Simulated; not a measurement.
# O6HfNa2H6, PBE: a self-consistent calculation at fixed positions

Program: an electronic-structure code (development build), plane waves with its own PAW datasets. The cell is disordered. It was generated, and needn't be a real material.

## Input

Lengths are in Å, energies in eV and positions fractional. Keys for the starting density, mixing and convergence are left out.

```yaml
crystal:
  lattice:
    - [5.30605, 0.243311, 0.08236]
    - [0.103453, 6.088882, 0.231576]
    - [-0.098903, -0.287502, 4.657287]
  atoms:
    - { symbol: O, position: [0.51804, 0.933265, 0.944081] }
    - { symbol: O, position: [0.12709, 0.280612, 0.094188] }
    - { symbol: O, position: [0.656884, 0.376958, 0.227506] }
    - { symbol: O, position: [0.051766, 0.743171, 0.736988] }
    - { symbol: O, position: [0.273936, 0.321551, 0.748335] }
    - { symbol: O, position: [0.522843, 0.925986, 0.531667] }
    - { symbol: Hf, position: [0.238945, 0.676486, 0.235696] }
    - { symbol: Na, position: [0.647043, 0.554409, 0.740166] }
    - { symbol: Na, position: [0.933547, 0.108219, 0.518118] }
    - { symbol: H, position: [0.76276, 0.03401, 0.076573] }
    - { symbol: H, position: [0.047491, 0.468672, 0.881266] }
    - { symbol: H, position: [0.134565, 0.023696, 0.045579] }
    - { symbol: H, position: [0.055445, 0.484028, 0.598405] }
    - { symbol: H, position: [0.908582, 0.461777, 0.363303] }
    - { symbol: H, position: [0.827761, 0.758582, 0.404309] }
kpoints:
  mp_grid: { grid: [4, 3, 4], shift: [0.5, 0.5, 0.5] }
magnetization:
  spin_polarized: false
scf:
  occupations: { method: fermi_dirac }
  lower_state_search: "off"
hamiltonian:
  pseudopotentials: { kind: paw }
  xc: pbe
basis:
  ecutwfc: 420
```

## Result

- Free energy: -22176.8548 eV per cell, -1478.4570 eV per atom (its zero depends on the PAW datasets)
- Energy extrapolated to zero smearing: -22176.7657 eV per cell
- Valence electrons: 86
- k-points at the start of the run: 24
- Spin: not polarised

Electrons near each atom are the smooth valence density's integral over a sphere (radii in Å: O 0.95, Hf 1.40, Na 1.40, H 0.66). The spheres may overlap, only waves up to 11 Å⁻¹ are summed, and the values aren't ionic charges.

| Atom | Electrons |
|---|---|
| O 1 | 5.30 |
| O 2 | 5.38 |
| O 3 | 5.38 |
| O 4 | 5.44 |
| O 5 | 5.36 |
| O 6 | 5.31 |
| Hf 7 | 23.44 |
| Na 8 | 8.38 |
| Na 9 | 8.33 |
| H 10 | 0.42 |
| H 11 | 0.51 |
| H 12 | 0.48 |
| H 13 | 0.56 |
| H 14 | 0.55 |
| H 15 | 0.49 |

Long-wave Fourier components of the smooth valence density, as its integral over the cell times exp(-iG·r), in electrons:

| h k l | d, Å | Re | Im |
|---|---|---|---|
| 0 1 0 | 6.080 | -9.90 | 14.2 |
| 1 0 0 | 5.301 | 1.39 | -16.6 |
| 0 0 1 | 4.666 | -1.68 | -8.18 |
| 1 1 0 | 4.127 | 13.1 | 2.33 |
| 1 -1 0 | 3.877 | -13.1 | 11.3 |
| 0 1 -1 | 3.744 | -13.4 | -5.71 |
| 0 1 1 | 3.660 | 2.27 | 5.85 |
| 1 0 -1 | 3.515 | 11.5 | -4.92 |
| 1 0 1 | 3.490 | -19.6 | -10.4 |
| 1 1 -1 | 3.125 | -13.2 | 20.1 |
| 1 1 1 | 3.059 | 0.67 | -19.0 |
| 0 2 0 | 3.040 | -7.55 | -8.36 |
| 1 -1 1 | 2.996 | 5.86 | 18.8 |
| 1 -1 -1 | 2.967 | -10.6 | -23.5 |

This state isn't known to be the ground state.
